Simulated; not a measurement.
# Nd4S8Cu4, PBE: a self-consistent calculation at fixed positions

Program: an electronic-structure code (development build), plane waves with its own PAW datasets. The cell matches entry 7222565 of the Crystallography Open Database, at 0.976 times its volume per atom.

## Input

Lengths are in Å, energies in eV and positions fractional. Keys for the starting density, mixing and convergence are left out.

```yaml
crystal:
  lattice:
    - [6.475294, 0.0, 0.0]
    - [0.0, 7.126384, 0.0]
    - [-1.006725, 0.0, 6.705709]
  atoms:
    - { symbol: Nd, position: [0.8074, 0.05211, 0.19748] }
    - { symbol: Nd, position: [0.1926, 0.55211, 0.30252] }
    - { symbol: Nd, position: [0.1926, 0.94789, 0.80252] }
    - { symbol: Nd, position: [0.8074, 0.44789, 0.69748] }
    - { symbol: S, position: [0.4115, 0.61591, 0.71912] }
    - { symbol: S, position: [0.5885, 0.11591, 0.78088] }
    - { symbol: S, position: [0.5885, 0.38409, 0.28088] }
    - { symbol: S, position: [0.4115, 0.88409, 0.21912] }
    - { symbol: Cu, position: [0.41284, 0.15604, 0.43767] }
    - { symbol: Cu, position: [0.58716, 0.65604, 0.06233] }
    - { symbol: Cu, position: [0.58716, 0.84396, 0.56233] }
    - { symbol: Cu, position: [0.41284, 0.34396, 0.93767] }
    - { symbol: S, position: [0.08125, 0.228, 0.50074] }
    - { symbol: S, position: [0.91875, 0.728, 0.99926] }
    - { symbol: S, position: [0.91875, 0.772, 0.49926] }
    - { symbol: S, position: [0.08125, 0.272, 0.00074] }
kpoints:
  mp_grid: { grid: [3, 3, 3], shift: [0.0, 0.5, 0.0] }
magnetization:
  spin_polarized: false
scf:
  occupations: { method: fermi_dirac }
  lower_state_search: "off"
hamiltonian:
  pseudopotentials: { kind: paw }
  xc: pbe
basis:
  ecutwfc: 420
```

## Result

- Free energy: -63056.8325 eV per cell, -3941.0520 eV per atom (its zero depends on the PAW datasets)
- Energy extrapolated to zero smearing: -63055.5784 eV per cell
- Valence electrons: 180
- k-points at the start of the run: 10
- Spin: not polarised

Electrons near each atom are the smooth valence density's integral over a sphere (radii in Å: Nd 1.40, S 1.32, Cu 1.40). The spheres may overlap, only waves up to 11 Å⁻¹ are summed, and the values aren't ionic charges.

| Atom | Electrons |
|---|---|
| Nd 1 | 11.52 |
| Nd 2 | 11.52 |
| Nd 3 | 11.52 |
| Nd 4 | 11.52 |
| S 5 | 5.45 |
| S 6 | 5.45 |
| S 7 | 5.45 |
| S 8 | 5.45 |
| Cu 9 | 18.69 |
| Cu 10 | 18.69 |
| Cu 11 | 18.69 |
| Cu 12 | 18.69 |
| S 13 | 5.45 |
| S 14 | 5.45 |
| S 15 | 5.45 |
| S 16 | 5.45 |

Long-wave Fourier components of the smooth valence density, as its integral over the cell times exp(-iG·r), in electrons:

| h k l | d, Å | Re | Im |
|---|---|---|---|
| 1 0 0 | 6.404 | -43.9 | 0.00 |
| 0 1 1 | 4.884 | -22.4 | 0.00 |
| 0 1 -1 | 4.884 | -22.4 | 0.00 |
| 1 1 0 | 4.763 | -19.7 | 0.00 |
| 1 -1 0 | 4.763 | 19.7 | 0.00 |
| 1 1 -1 | 4.103 | 11.9 | 0.00 |
| 1 -1 -1 | 4.103 | 11.9 | 0.00 |
| 1 1 1 | 3.695 | 42.8 | 0.00 |
| 1 -1 1 | 3.695 | 42.8 | 0.00 |
| 0 2 0 | 3.563 | -10.3 | 0.00 |
| 0 0 2 | 3.353 | 20.6 | 0.00 |
| 2 0 0 | 3.202 | 17.6 | 0.00 |
| 1 0 -2 | 3.170 | -60.0 | 0.00 |
| 0 2 1 | 3.147 | -25.8 | 0.00 |

This state isn't known to be the ground state.
